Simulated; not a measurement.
# Mo2Te4, PBE0: a self-consistent calculation at fixed positions

Program: an electronic-structure code (development build), plane waves with its own PAW datasets. The cell matches entry 2310465 of the Crystallography Open Database, at 1.041 times its volume per atom.

## Input

Lengths are in Å, energies in eV and positions fractional. Keys for the starting density, mixing and convergence are left out.

```yaml
crystal:
  lattice:
    - [3.56685642, 0.0, 0.0]
    - [-1.78342821, 3.08898483, 0.0]
    - [0.0, 0.0, 14.15390256]
  atoms:
    - { symbol: Mo, position: [0.3333, 0.6667, 0.25], spin: 2.0 }
    - { symbol: Mo, position: [0.6666, 0.3333, 0.75], spin: 2.0 }
    - { symbol: Te, position: [0.3333, 0.6667, 0.625] }
    - { symbol: Te, position: [0.6666, 0.3333, 0.125] }
    - { symbol: Te, position: [0.3333, 0.6667, 0.875] }
    - { symbol: Te, position: [0.6667, 0.3334, 0.375] }
kpoints:
  mp_grid: { grid: [4, 4, 1], shift: [0, 0, 0] }
magnetization:
  spin_polarized: true
scf:
  occupations: { method: fermi_dirac }
hamiltonian:
  pseudopotentials: { kind: paw }
  xc: pbe0
basis:
  ecutwfc: 420
```

## Result

The hybrid ran on the mesh above. Its free energy and density were then corrected to a 6×6×2 mesh, by adding the change that a PBE run showed between the two meshes.

- Free energy: -37850.9300 eV per cell, -6308.4883 eV per atom (its zero depends on the PAW datasets)
- Valence electrons: 92
- k-points at the start of the run: 10
- Spin: collinear, with every site's spin moment under 0.01 μB

Electrons near each atom are the smooth valence density's integral over a sphere (radii in Å: Mo 1.40, Te 1.40). The spheres may overlap, only waves up to 11 Å⁻¹ are summed, and the values aren't ionic charges.

| Atom | Electrons |
|---|---|
| Mo 1 | 12.64 |
| Mo 2 | 12.64 |
| Te 3 | 14.21 |
| Te 4 | 14.21 |
| Te 5 | 14.21 |
| Te 6 | 14.21 |

Long-wave Fourier components of the smooth valence density, as its integral over the cell times exp(-iG·r), in electrons:

| h k l | d, Å | Re | Im |
|---|---|---|---|
| 0 0 2 | 7.077 | -24.8 | 0.00 |
| 0 0 4 | 3.538 | -24.7 | 0.00 |
| 1 0 0 | 3.089 | -27.2 | -0.01 |
| 1 -1 0 | 3.089 | -27.2 | -0.01 |
| 0 1 0 | 3.089 | -27.2 | 0.00 |
| 1 0 1 | 3.018 | 9.70 | 0.00 |
| 1 0 -1 | 3.018 | -9.71 | 0.00 |
| 1 -1 1 | 3.018 | -9.70 | 0.00 |
| 1 -1 -1 | 3.018 | 9.70 | 0.00 |
| 0 1 1 | 3.018 | -9.70 | 0.00 |
| 0 1 -1 | 3.018 | 9.71 | -0.01 |
| 1 0 2 | 2.831 | 7.10 | 0.01 |
| 1 0 -2 | 2.831 | 7.10 | 0.00 |
| 1 -1 2 | 2.831 | 7.10 | 0.00 |

This state isn't known to be the ground state.
